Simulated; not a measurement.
# Mg2Bi2Ca, RPBE: a self-consistent calculation at fixed positions

Program: an electronic-structure code (development build), plane waves with its own PAW datasets. The cell matches entry 7221203 of the Crystallography Open Database, at 1.010 times its volume per atom.

## Input

Lengths are in Å, energies in eV and positions fractional. Keys for the starting density, mixing and convergence are left out.

```yaml
crystal:
  lattice:
    - [4.74567632, 0.0, 0.0]
    - [-2.37283816, 4.10987609, 0.0]
    - [0.0, 0.0, 7.70545331]
  atoms:
    - { symbol: Mg, position: [0.3333, 0.6667, 0.6299] }
    - { symbol: Mg, position: [0.6667, 0.3333, 0.3701] }
    - { symbol: Bi, position: [0.3333, 0.6667, 0.2422] }
    - { symbol: Bi, position: [0.6667, 0.3333, 0.7578] }
    - { symbol: Ca, position: [0.0, 0.0, 0.0] }
kpoints:
  mp_grid: { grid: [5, 5, 3], shift: [0.0, 0.0, 0.5] }
magnetization:
  spin_polarized: false
scf:
  occupations: { method: cold, width: 0.0165 }
  lower_state_search: "off"
hamiltonian:
  pseudopotentials: { kind: paw }
  xc: rpbe
basis:
  ecutwfc: 420
```

## Result

- Free energy: -30501.3179 eV per cell, -6100.2636 eV per atom (its zero depends on the PAW datasets)
- Energy extrapolated to zero smearing: -30501.3179 eV per cell
- Valence electrons: 60
- k-points at the start of the run: 24
- Spin: not polarised

Electrons near each atom are the smooth valence density's integral over a sphere (radii in Å: Mg 1.40, Bi 1.40, Ca 1.40). The spheres may overlap, only waves up to 11 Å⁻¹ are summed, and the values aren't ionic charges.

| Atom | Electrons |
|---|---|
| Mg 1 | 8.86 |
| Mg 2 | 8.86 |
| Bi 3 | 13.06 |
| Bi 4 | 13.06 |
| Ca 5 | 8.36 |

Long-wave Fourier components of the smooth valence density, as its integral over the cell times exp(-iG·r), in electrons:

| h k l | d, Å | Re | Im |
|---|---|---|---|
| 0 0 1 | 7.705 | -2.53 | 0.00 |
| 1 -1 0 | 4.110 | -11.6 | 0.00 |
| 0 1 0 | 4.110 | -11.6 | 0.00 |
| 1 0 0 | 4.110 | -11.6 | 0.00 |
| 0 0 2 | 3.853 | -14.2 | 0.00 |
| 1 -1 1 | 3.626 | 18.0 | 0.00 |
| 1 -1 -1 | 3.626 | 4.25 | 0.00 |
| 0 1 1 | 3.626 | 18.0 | 0.00 |
| 0 1 -1 | 3.626 | 4.24 | 0.00 |
| 1 0 1 | 3.626 | 4.24 | 0.00 |
| 1 0 -1 | 3.626 | 18.0 | 0.00 |
| 1 -1 2 | 2.811 | 26.0 | 0.00 |
| 1 -1 -2 | 2.811 | -0.07 | 0.00 |
| 0 1 2 | 2.811 | 26.0 | 0.00 |

This state isn't known to be the ground state.
